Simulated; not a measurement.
# B8Ir6Sc2, PBE: a self-consistent calculation at fixed positions

Program: an electronic-structure code (development build), plane waves with its own PAW datasets. The cell is disordered. It was generated, and needn't be a real material.

## Input

Lengths are in Å, energies in eV and positions fractional. Keys for the starting density, mixing and convergence are left out.

```yaml
crystal:
  lattice:
    - [5.60318, 1.29476, -0.203868]
    - [-0.349798, 5.917913, -0.732968]
    - [-0.304352, 0.295087, 5.641816]
  atoms:
    - { symbol: B, position: [0.648571, 0.755897, 0.925744] }
    - { symbol: B, position: [0.130762, 0.026618, 0.885913] }
    - { symbol: B, position: [0.515485, 0.590705, 0.120332] }
    - { symbol: B, position: [0.169097, 0.305024, 0.017715] }
    - { symbol: B, position: [0.337653, 0.773491, 0.809364] }
    - { symbol: B, position: [0.695663, 0.934955, 0.194538] }
    - { symbol: Ir, position: [0.090045, 0.696024, 0.510119] }
    - { symbol: Ir, position: [0.258501, 0.085683, 0.54048] }
    - { symbol: Ir, position: [0.877977, 0.419345, 0.2377] }
    - { symbol: Ir, position: [0.029673, 0.720181, 0.015277] }
    - { symbol: Ir, position: [0.415047, 0.405229, 0.790684] }
    - { symbol: Ir, position: [0.482981, 0.270032, 0.261959] }
    - { symbol: Sc, position: [0.610386, 0.725689, 0.510886] }
    - { symbol: Sc, position: [0.799323, 0.140909, 0.626138] }
    - { symbol: B, position: [0.032421, 0.059695, 0.190735] }
    - { symbol: B, position: [0.029195, 0.431099, 0.741564] }
kpoints:
  mp_grid: { grid: [3, 3, 3], shift: [0.0, 0.0, 0.0] }
magnetization:
  spin_polarized: false
scf:
  occupations: { method: fermi_dirac }
  lower_state_search: "off"
hamiltonian:
  pseudopotentials: { kind: paw }
  xc: pbe
basis:
  ecutwfc: 420
```

## Result

- Free energy: -77127.3615 eV per cell, -4820.4601 eV per atom (its zero depends on the PAW datasets)
- Energy extrapolated to zero smearing: -77127.2343 eV per cell
- Valence electrons: 148
- k-points at the start of the run: 14
- Spin: not polarised

Electrons near each atom are the smooth valence density's integral over a sphere (radii in Å: B 1.15, Ir 1.40, Sc 1.40). The spheres may overlap, only waves up to 11 Å⁻¹ are summed, and the values aren't ionic charges.

| Atom | Electrons |
|---|---|
| B 1 | 3.05 |
| B 2 | 3.21 |
| B 3 | 3.04 |
| B 4 | 3.26 |
| B 5 | 3.22 |
| B 6 | 2.76 |
| Ir 7 | 16.16 |
| Ir 8 | 16.30 |
| Ir 9 | 16.34 |
| Ir 10 | 16.34 |
| Ir 11 | 16.38 |
| Ir 12 | 16.23 |
| Sc 13 | 10.01 |
| Sc 14 | 9.89 |
| B 15 | 2.92 |
| B 16 | 2.98 |

Long-wave Fourier components of the smooth valence density, as its integral over the cell times exp(-iG·r), in electrons:

| h k l | d, Å | Re | Im |
|---|---|---|---|
| 0 1 0 | 5.877 | -15.0 | -4.69 |
| 1 0 0 | 5.658 | 6.54 | -11.6 |
| 0 0 1 | 5.633 | -15.5 | -3.65 |
| 1 1 0 | 4.463 | -0.09 | 17.3 |
| 0 1 -1 | 4.184 | -6.29 | -3.25 |
| 1 0 -1 | 4.130 | -9.67 | 9.05 |
| 0 1 1 | 3.958 | -19.6 | 9.11 |
| 1 0 1 | 3.867 | 19.0 | -0.94 |
| 1 -1 0 | 3.775 | 0.80 | -27.3 |
| 1 1 -1 | 3.670 | 8.91 | 1.91 |
| 1 1 1 | 3.348 | -2.87 | 20.2 |
| 1 -1 -1 | 3.148 | 16.5 | -12.7 |
| 1 -1 1 | 3.124 | -10.6 | 13.2 |
| 0 2 0 | 2.938 | -19.0 | -5.63 |

This state isn't known to be the ground state.
